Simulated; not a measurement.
# Ni2Zn2Ag, r2SCAN with spin-orbit coupling: a self-consistent calculation at fixed positions

Program: an electronic-structure code (development build), plane waves with its own PAW datasets. The cell is a known structure type with other elements put in, at an estimated volume. It was generated, and needn't be a real material.

## Input

Lengths are in Å, energies in eV and positions fractional. Keys for the starting density, mixing and convergence are left out.

```yaml
crystal:
  lattice:
    - [0.0, 3.427323, 0.0]
    - [3.427323, 0.0, 0.0]
    - [1.713661, 1.713661, -5.94418]
  atoms:
    - { symbol: Ni, position: [0.75, 0.25, 0.5], spin: 2, spin_axis: [0.26696, 0.26696, -0.926] }
    - { symbol: Ni, position: [0.25, 0.75, 0.5], spin: 2, spin_axis: [0.26696, 0.26696, -0.926] }
    - { symbol: Zn, position: [0.36, 0.36, 0.28] }
    - { symbol: Zn, position: [0.64, 0.64, 0.72] }
    - { symbol: Ag, position: [0.0, 0.0, 0.0] }
kpoints:
  mp_grid: { grid: [6, 6, 3], shift: [0.5, 0.5, 0.0] }
magnetization:
  noncollinear: true
  spin_orbit: true
scf:
  occupations: { method: fermi_dirac }
hamiltonian:
  pseudopotentials: { kind: paw_fr }
  xc: r2scan
basis:
  ecutwfc: 500
```

## Result

- Free energy: -25928.2016 eV per cell, -5185.6403 eV per atom (its zero depends on the PAW datasets)
- Energy extrapolated to zero smearing: -25928.1784 eV per cell
- Valence electrons: 79
- k-points at the start of the run: 33
- Spin: spinor wavefunctions, with every site's spin moment under 0.01 μB

Electrons near each atom are the smooth valence density's integral over a sphere (radii in Å: Ni 1.38, Zn 1.40, Ag 1.40). The spheres may overlap, only waves up to 11 Å⁻¹ are summed, and the values aren't ionic charges.

| Atom | Electrons |
|---|---|
| Ni 1 | 18.43 |
| Ni 2 | 18.43 |
| Zn 3 | 12.07 |
| Zn 4 | 12.07 |
| Ag 5 | 17.86 |

Long-wave Fourier components of the smooth valence density, as its integral over the cell times exp(-iG·r), in electrons:

| h k l | d, Å | Re | Im |
|---|---|---|---|
| 0 0 1 | 5.944 | -20.5 | 0.00 |
| 0 1 0 | 3.293 | 2.18 | 0.00 |
| 1 0 0 | 3.293 | 2.18 | 0.00 |
| 0 1 1 | 3.293 | 2.18 | 0.00 |
| 1 0 1 | 3.293 | 2.18 | 0.00 |
| 0 0 2 | 2.972 | 24.2 | 0.00 |
| 0 1 -1 | 2.592 | 24.8 | 0.00 |
| 1 0 -1 | 2.592 | 24.8 | 0.00 |
| 0 1 2 | 2.592 | 24.8 | 0.00 |
| 1 0 2 | 2.592 | 24.8 | 0.00 |
| 1 -1 0 | 2.424 | 1.07 | 0.00 |
| 1 1 1 | 2.424 | 1.08 | 0.00 |
| 1 1 0 | 2.244 | 29.9 | 0.00 |
| 1 -1 1 | 2.244 | 29.9 | 0.00 |

This state isn't known to be the ground state.
